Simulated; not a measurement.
# CoF3Tl, PBE +U: a self-consistent calculation at fixed positions

Program: an electronic-structure code (development build), plane waves with its own PAW datasets. The cell is a known structure type with other elements put in, at an estimated volume. It was generated, and needn't be a real material.

## Input

Lengths are in Å, energies in eV and positions fractional. Keys for the starting density, mixing and convergence are left out.

```yaml
crystal:
  lattice:
    - [4.18349159, 0.0, 0.0]
    - [0.0, 4.18349159, 0.0]
    - [0.0, 0.0, 4.18349159]
  atoms:
    - { symbol: Co, position: [0.0, 0.0, 0.0], spin: 3.0 }
    - { symbol: F, position: [0.5, 0.0, 0.0] }
    - { symbol: F, position: [0.0, 0.5, 0.0] }
    - { symbol: F, position: [0.0, 0.0, 0.5] }
    - { symbol: Tl, position: [0.5, 0.5, 0.5] }
kpoints:
  mp_grid: { grid: [4, 4, 4], shift: [0.0, 0.0, 0.0] }
magnetization:
  spin_polarized: true
scf:
  occupations: { method: fermi_dirac }
hamiltonian:
  pseudopotentials: { kind: paw }
  xc: pbe
  hubbard:
    projectors: all-electron-ortho-atomic
    sites: [{ species: Co, l: d, u_eff: 5.75 }]
basis:
  ecutwfc: 420
```

## Result

- Free energy: -18995.0869 eV per cell, -3799.0174 eV per atom (its zero depends on the PAW datasets)
- Energy extrapolated to zero smearing: -18995.0869 eV per cell
- Valence electrons: 51
- k-points at the start of the run: 36 (the crystal's symmetry wasn't imposed)
- Spin: collinear
- Total spin moment of the cell: about 3.0 μB

Electrons near each atom are the smooth valence density's integral over a sphere (radii in Å: Co 1.39, F 0.96, Tl 1.40). The spheres may overlap, only waves up to 11 Å⁻¹ are summed, and the values aren't ionic charges. The spin moments are the program's own, from other spheres that don't overlap.

| Atom | Electrons | Spin moment, μB |
|---|---|---|
| Co 1 | 16.13 | 2.68 |
| F 2 | 6.71 | 0.04 |
| F 3 | 6.71 | 0.04 |
| F 4 | 6.71 | 0.04 |
| Tl 5 | 11.07 | 0.00 |

Eigenvalues of the Hubbard occupation matrices (spin up; spin down):

- Co 1 3d: 1.00 1.00 1.00 1.00 1.00; 0.02 0.07 0.07 1.00 1.00

Long-wave Fourier components of the smooth valence density, as its integral over the cell times exp(-iG·r), in electrons:

| h k l | d, Å | Re | Im |
|---|---|---|---|
| 0 0 1 | 4.184 | 11.2 | 0.00 |
| 0 1 0 | 4.184 | 11.2 | 0.00 |
| 1 0 0 | 4.184 | 11.2 | 0.00 |
| 0 1 1 | 2.958 | 13.7 | 0.00 |
| 0 1 -1 | 2.958 | 13.6 | 0.00 |
| 1 0 1 | 2.958 | 13.7 | 0.00 |
| 1 0 -1 | 2.958 | 13.6 | 0.00 |
| 1 1 0 | 2.958 | 13.7 | 0.00 |
| 1 -1 0 | 2.958 | 13.6 | 0.00 |
| 1 1 1 | 2.415 | -8.59 | 0.00 |
| 1 1 -1 | 2.415 | -8.62 | 0.00 |
| 1 -1 1 | 2.415 | -8.62 | 0.00 |
| 1 -1 -1 | 2.415 | -8.62 | 0.00 |
| 0 0 2 | 2.092 | 26.7 | 0.00 |

This state isn't known to be the ground state.
